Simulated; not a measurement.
# F6K2Ir, r2SCAN: a self-consistent calculation at fixed positions

Program: an electronic-structure code (development build), plane waves with its own PAW datasets. The cell is strained, with displaced atoms. It was generated, and needn't be a real material.

## Input

Lengths are in Å, energies in eV and positions fractional. Keys for the starting density, mixing and convergence are left out.

```yaml
crystal:
  lattice:
    - [5.848294, 0.022839, 0.021823]
    - [-2.904368, 5.02163, -0.099618]
    - [0.017532, -0.082289, 4.613246]
  atoms:
    - { symbol: F, position: [0.127382, 0.806749, 0.246658] }
    - { symbol: F, position: [0.178103, 0.329684, 0.176468] }
    - { symbol: F, position: [0.648976, 0.868573, 0.205387] }
    - { symbol: F, position: [0.828008, 0.166973, 0.780249] }
    - { symbol: F, position: [0.331145, 0.181139, 0.807199] }
    - { symbol: F, position: [0.817878, 0.651282, 0.802874] }
    - { symbol: K, position: [0.344904, 0.653788, 0.690202] }
    - { symbol: K, position: [0.615011, 0.331106, 0.281416] }
    - { symbol: Ir, position: [0.008538, 0.005929, 0.968466] }
kpoints:
  mp_grid: { grid: [4, 4, 4], shift: [0.0, 0.0, 0.0] }
magnetization:
  spin_polarized: false
scf:
  occupations: { method: fermi_dirac }
  lower_state_search: "off"
hamiltonian:
  pseudopotentials: { kind: paw }
  xc: r2scan
basis:
  ecutwfc: 500
```

## Result

- Free energy: -19895.1359 eV per cell, -2210.5707 eV per atom (its zero depends on the PAW datasets)
- Energy extrapolated to zero smearing: -19895.0115 eV per cell
- Valence electrons: 77
- k-points at the start of the run: 36
- Spin: not polarised

Electrons near each atom are the smooth valence density's integral over a sphere (radii in Å: F 0.96, K 1.40, Ir 1.40). The spheres may overlap, only waves up to 11 Å⁻¹ are summed, and the values aren't ionic charges.

| Atom | Electrons |
|---|---|
| F 1 | 6.68 |
| F 2 | 6.80 |
| F 3 | 6.69 |
| F 4 | 6.72 |
| F 5 | 6.83 |
| F 6 | 6.75 |
| K 7 | 7.81 |
| K 8 | 7.83 |
| Ir 9 | 16.59 |

Long-wave Fourier components of the smooth valence density, as the integral over the cell of the density times exp(-iG·r), in electrons:

| h k l | d, Å | Re | Im |
|---|---|---|---|
| 1 0 0 | 5.074 | 10.4 | -1.11 |
| 1 -1 0 | 5.038 | 15.2 | -0.06 |
| 0 1 0 | 5.030 | 11.9 | -1.82 |
| 0 0 1 | 4.611 | 19.2 | 2.11 |
| 0 1 -1 | 3.461 | 11.1 | -3.81 |
| 1 -1 1 | 3.444 | 13.5 | 2.98 |
| 1 0 -1 | 3.432 | 14.7 | -2.49 |
| 1 0 1 | 3.393 | 11.4 | 2.83 |
| 1 -1 -1 | 3.361 | 16.0 | -2.50 |
| 0 1 1 | 3.341 | 13.7 | -2.92 |
| 2 -1 0 | 2.924 | 8.15 | -4.33 |
| 1 1 0 | 2.919 | 7.91 | 3.39 |
| 1 -2 0 | 2.899 | 7.27 | 5.80 |
| 2 0 0 | 2.537 | -6.11 | -2.67 |

This state isn't known to be the ground state.
